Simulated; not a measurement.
# Al4Cu2Mg2, r2SCAN: a self-consistent calculation at fixed positions

Program: an electronic-structure code (development build), plane waves with its own PAW datasets. The cell is strained, with displaced atoms. It was generated, and needn't be a real material.

## Input

Lengths are in Å, energies in eV and positions fractional. Keys for the starting density, mixing and convergence are left out.

```yaml
crystal:
  lattice:
    - [4.055194, 0.035243, -0.010457]
    - [1.986902, -4.725026, -0.036909]
    - [0.018569, -0.048719, -7.251699]
  atoms:
    - { symbol: Al, position: [0.377671, 0.285243, 0.936261] }
    - { symbol: Al, position: [0.62087, 0.72995, 0.433834] }
    - { symbol: Al, position: [0.621259, 0.746477, 0.049711] }
    - { symbol: Al, position: [0.33734, 0.302585, 0.533401] }
    - { symbol: Cu, position: [0.779311, 0.463498, 0.750123] }
    - { symbol: Cu, position: [0.258831, 0.534779, 0.255374] }
    - { symbol: Mg, position: [0.10274, 0.859856, 0.733873] }
    - { symbol: Mg, position: [0.923409, 0.142625, 0.264132] }
kpoints:
  mp_grid: { grid: [5, 4, 3], shift: [0.5, 0.0, 0.0] }
magnetization:
  spin_polarized: false
scf:
  occupations: { method: fermi_dirac }
  lower_state_search: "off"
hamiltonian:
  pseudopotentials: { kind: paw }
  xc: r2scan
basis:
  ecutwfc: 500
```

## Result

- Free energy: -19277.8235 eV per cell, -2409.7279 eV per atom (its zero depends on the PAW datasets)
- Energy extrapolated to zero smearing: -19277.7863 eV per cell
- Valence electrons: 70
- k-points at the start of the run: 31
- Spin: not polarised

Electrons near each atom are the smooth valence density's integral over a sphere (radii in Å: Al 1.40, Cu 1.40, Mg 1.40). The spheres may overlap, only waves up to 11 Å⁻¹ are summed, and the values aren't ionic charges.

| Atom | Electrons |
|---|---|
| Al 1 | 2.05 |
| Al 2 | 2.11 |
| Al 3 | 2.02 |
| Al 4 | 2.15 |
| Cu 5 | 18.69 |
| Cu 6 | 18.80 |
| Mg 7 | 8.85 |
| Mg 8 | 8.88 |

Long-wave Fourier components of the smooth valence density, as the integral over the cell of the density times exp(-iG·r), in electrons:

| h k l | d, Å | Re | Im |
|---|---|---|---|
| 0 0 1 | 7.251 | -2.40 | -0.26 |
| 0 1 0 | 4.742 | -23.6 | -0.16 |
| 0 1 1 | 3.993 | -3.72 | -0.10 |
| 0 1 -1 | 3.944 | 3.40 | -0.12 |
| 1 0 0 | 3.752 | 12.2 | -1.51 |
| 1 1 0 | 3.705 | 17.1 | -1.82 |
| 0 0 2 | 3.626 | -43.6 | 1.39 |
| 1 0 -1 | 3.333 | 20.4 | -2.25 |
| 1 0 1 | 3.332 | -23.0 | 3.96 |
| 1 1 1 | 3.313 | 23.0 | -3.31 |
| 1 1 -1 | 3.286 | -25.8 | 2.57 |
| 0 1 2 | 2.899 | 21.1 | -0.94 |
| 0 1 -2 | 2.862 | 17.1 | 1.38 |
| 1 0 -2 | 2.608 | -12.6 | 1.17 |

This state isn't known to be the ground state.
